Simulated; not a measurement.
# SiMn3, PBEsol: a self-consistent calculation at fixed positions

Program: an electronic-structure code (development build), plane waves with its own PAW datasets. The cell is a known structure type with other elements put in, at an estimated volume. It was generated, and needn't be a real material.

## Input

Lengths are in Å, energies in eV and positions fractional. Keys for the starting density, mixing and convergence are left out.

```yaml
crystal:
  lattice:
    - [3.768213, 0.0, 0.0]
    - [0.0, 3.768213, 0.0]
    - [0.0, 0.0, 3.768213]
  atoms:
    - { symbol: Si, position: [0.0, 0.0, 0.0] }
    - { symbol: Mn, position: [0.0, 0.5, 0.5] }
    - { symbol: Mn, position: [0.5, 0.0, 0.5] }
    - { symbol: Mn, position: [0.5, 0.5, 0.0] }
kpoints:
  mp_grid: { grid: [5, 5, 5], shift: [0.5, 0.5, 0.5] }
magnetization:
  spin_polarized: false
scf:
  occupations: { method: fermi_dirac }
  lower_state_search: "off"
hamiltonian:
  pseudopotentials: { kind: paw }
  xc: pbesol
basis:
  ecutwfc: 420
```

## Result

- Free energy: -12226.8421 eV per cell, -3056.7105 eV per atom (its zero depends on the PAW datasets)
- Energy extrapolated to zero smearing: -12226.6465 eV per cell
- Valence electrons: 49
- k-points at the start of the run: 10
- Spin: not polarised

Electrons near each atom are the smooth valence density's integral over a sphere (radii in Å: Si 1.40, Mn 1.40). The spheres may overlap, only waves up to 11 Å⁻¹ are summed, and the values aren't ionic charges.

| Atom | Electrons |
|---|---|
| Si 1 | 3.45 |
| Mn 2 | 14.61 |
| Mn 3 | 14.61 |
| Mn 4 | 14.61 |

Long-wave Fourier components of the smooth valence density, as the integral over the cell of the density times exp(-iG·r), in electrons:

| h k l | d, Å | Re | Im |
|---|---|---|---|
| 0 0 1 | 3.768 | -10.0 | 0.00 |
| 0 1 0 | 3.768 | -10.0 | 0.00 |
| 1 0 0 | 3.768 | -10.0 | 0.00 |
| 0 1 1 | 2.664 | -8.88 | 0.00 |
| 0 1 -1 | 2.664 | -8.88 | 0.00 |
| 1 0 1 | 2.664 | -8.88 | 0.00 |
| 1 0 -1 | 2.664 | -8.88 | 0.00 |
| 1 1 0 | 2.664 | -8.88 | 0.00 |
| 1 -1 0 | 2.664 | -8.88 | 0.00 |
| 1 1 1 | 2.176 | 24.3 | 0.00 |
| 1 1 -1 | 2.176 | 24.3 | 0.00 |
| 1 -1 1 | 2.176 | 24.3 | 0.00 |
| 1 -1 -1 | 2.176 | 24.3 | 0.00 |
| 0 0 2 | 1.884 | 20.8 | 0.00 |

This state isn't known to be the ground state. Spin polarisation was switched off, and a magnetic state may lie much lower.
